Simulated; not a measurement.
# Ni2La2Sc3, PBE0: a self-consistent calculation at fixed positions

Program: an electronic-structure code (development build), plane waves with its own PAW datasets. The cell is a crystal's, with a point defect. It was generated, and needn't be a real material.

## Input

Lengths are in Å, energies in eV and positions fractional. Keys for the starting density, mixing and convergence are left out.

```yaml
crystal:
  lattice:
    - [4.248181, 0.010373, -0.010888]
    - [2.111566, -5.064492, 0.038216]
    - [0.01842, 0.061174, -7.186387]
  atoms:
    - { symbol: Ni, position: [0.781661, 0.396866, 0.744779] }
    - { symbol: Ni, position: [0.229001, 0.586239, 0.246596] }
    - { symbol: La, position: [0.041461, 0.865854, 0.736078] }
    - { symbol: La, position: [0.928399, 0.123001, 0.264237] }
    - { symbol: Sc, position: [0.63058, 0.738445, 0.457465] }
    - { symbol: Sc, position: [0.638371, 0.746035, 0.041385] }
    - { symbol: Sc, position: [0.356336, 0.301405, 0.536171] }
kpoints:
  mp_grid: { grid: [3, 2, 2], shift: [0, 0, 0] }
magnetization:
  spin_polarized: false
scf:
  occupations: { method: fermi_dirac }
hamiltonian:
  pseudopotentials: { kind: paw }
  xc: pbe0
basis:
  ecutwfc: 420
```

## Result

The hybrid ran on the mesh above. Its free energy and density were then corrected to a 5×4×3 mesh, by adding the change that a PBE run showed between the two meshes.

- Free energy: -30588.9079 eV per cell, -4369.8440 eV per atom (its zero depends on the PAW datasets)
- Valence electrons: 91
- k-points at the start of the run: 8
- Spin: not polarised

Electrons near each atom are the smooth valence density's integral over a sphere (radii in Å: Ni 1.38, La 1.40, Sc 1.40). The spheres may overlap, only waves up to 11 Å⁻¹ are summed, and the values aren't ionic charges.

| Atom | Electrons |
|---|---|
| Ni 1 | 17.69 |
| Ni 2 | 17.80 |
| La 3 | 8.43 |
| La 4 | 8.39 |
| Sc 5 | 9.77 |
| Sc 6 | 9.52 |
| Sc 7 | 9.78 |

Long-wave Fourier components of the smooth valence density, as its integral over the cell times exp(-iG·r), in electrons:

| h k l | d, Å | Re | Im |
|---|---|---|---|
| 0 0 1 | 7.186 | -11.4 | -2.92 |
| 0 1 0 | 5.069 | -20.2 | 8.06 |
| 0 1 -1 | 4.176 | -12.2 | 7.53 |
| 0 1 1 | 4.109 | 16.3 | 7.93 |
| 1 0 0 | 3.925 | 0.94 | 6.24 |
| 1 1 0 | 3.911 | 7.96 | -2.61 |
| 0 0 2 | 3.593 | -20.9 | -4.56 |
| 1 0 1 | 3.461 | -17.7 | 7.31 |
| 1 1 -1 | 3.438 | -15.9 | -6.18 |
| 1 1 1 | 3.433 | 20.8 | -2.81 |
| 1 0 -1 | 3.428 | 24.9 | 1.86 |
| 0 1 -2 | 2.955 | 16.8 | 4.29 |
| 0 1 2 | 2.908 | 13.1 | 8.02 |
| 1 0 2 | 2.665 | -21.4 | 3.78 |

This state isn't known to be the ground state.
